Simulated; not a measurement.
# Ti4O6, r2SCAN +U: a self-consistent calculation at fixed positions

Program: an electronic-structure code (development build), plane waves with its own PAW datasets. The cell is strained, with displaced atoms. It was generated, and needn't be a real material.

## Input

Lengths are in Å, energies in eV and positions fractional. Keys for the starting density, mixing and convergence are left out.

```yaml
crystal:
  lattice:
    - [5.54800717, -0.10631137, -0.01751718]
    - [2.94646787, 4.39962162, 0.02132379]
    - [2.99027097, 1.54719584, 4.18383228]
  atoms:
    - { symbol: Ti, position: [0.10537937, 0.10426174, 0.10227532], spin: 1.0 }
    - { symbol: Ti, position: [0.39875952, 0.41504226, 0.38837508], spin: -1.0 }
    - { symbol: Ti, position: [0.90749885, 0.88305747, 0.90841547], spin: 1.0 }
    - { symbol: Ti, position: [0.59835152, 0.60596845, 0.6094261], spin: -1.0 }
    - { symbol: O, position: [0.69732589, 0.78643715, 0.26057403], spin: 0.0 }
    - { symbol: O, position: [0.25085505, 0.69072593, 0.808343], spin: 0.0 }
    - { symbol: O, position: [0.81962942, 0.25340832, 0.68426463], spin: 0.0 }
    - { symbol: O, position: [0.28813531, 0.19283686, 0.76682414], spin: 0.0 }
    - { symbol: O, position: [0.72174626, 0.31463331, 0.20049288], spin: 0.0 }
    - { symbol: O, position: [0.2187264, 0.75600507, 0.27321877], spin: 0.0 }
kpoints:
  mp_grid: { grid: [4, 4, 4], shift: [0.0, 0.0, 0.5] }
magnetization:
  spin_polarized: true
scf:
  occupations: { method: fermi_dirac, width: 0.0665 }
hamiltonian:
  pseudopotentials: { kind: paw }
  xc: r2scan
  hubbard:
    projectors: all-electron-ortho-atomic
    sites: [{ species: Ti, l: d, u_eff: 1.44 }]
basis:
  ecutwfc: 500
```

## Result

- Free energy: -13406.7633 eV per cell, -1340.6763 eV per atom (its zero depends on the PAW datasets)
- Energy extrapolated to zero smearing: -13406.7629 eV per cell
- Valence electrons: 84
- k-points at the start of the run: 32
- Spin: collinear
- Total spin moment of the cell: about 0.0 μB

Electrons near each atom are the smooth valence density's integral over a sphere (radii in Å: Ti 1.40, O 0.95). The spheres may overlap, only waves up to 11 Å⁻¹ are summed, and the values aren't ionic charges. The spin moments are the program's own, from other spheres that don't overlap.

| Atom | Electrons | Spin moment, μB |
|---|---|---|
| Ti 1 | 15.68 | -0.14 |
| Ti 2 | 15.96 | 0.13 |
| Ti 3 | 15.23 | 0.16 |
| Ti 4 | 15.70 | -0.14 |
| O 5 | 6.51 | 0.00 |
| O 6 | 6.40 | 0.00 |
| O 7 | 6.29 | 0.00 |
| O 8 | 6.47 | 0.00 |
| O 9 | 6.39 | 0.00 |
| O 10 | 6.69 | 0.00 |

Long-wave Fourier components of the smooth valence density, as its integral over the cell times exp(-iG·r), in electrons:

| h k l | d, Å | Re | Im |
|---|---|---|---|
| 1 1 1 | 4.511 | 0.58 | -0.12 |
| 1 0 0 | 4.362 | -0.64 | -1.32 |
| 0 0 1 | 4.182 | 1.73 | -1.06 |
| 0 1 0 | 4.150 | -1.88 | 1.73 |
| 1 0 1 | 3.763 | 18.6 | -0.34 |
| 1 1 0 | 3.701 | 19.1 | -2.18 |
| 0 1 1 | 3.693 | 18.3 | 0.97 |
| 2 1 1 | 2.772 | -30.4 | 2.94 |
| 1 1 2 | 2.676 | -29.9 | -0.37 |
| 1 2 1 | 2.637 | -29.5 | -0.14 |
| 1 -1 0 | 2.597 | 18.1 | -0.26 |
| 1 0 -1 | 2.592 | 17.1 | -3.78 |
| 0 1 -1 | 2.523 | 16.3 | 0.19 |
| 2 1 2 | 2.347 | 0.58 | 1.27 |

This state isn't known to be the ground state.
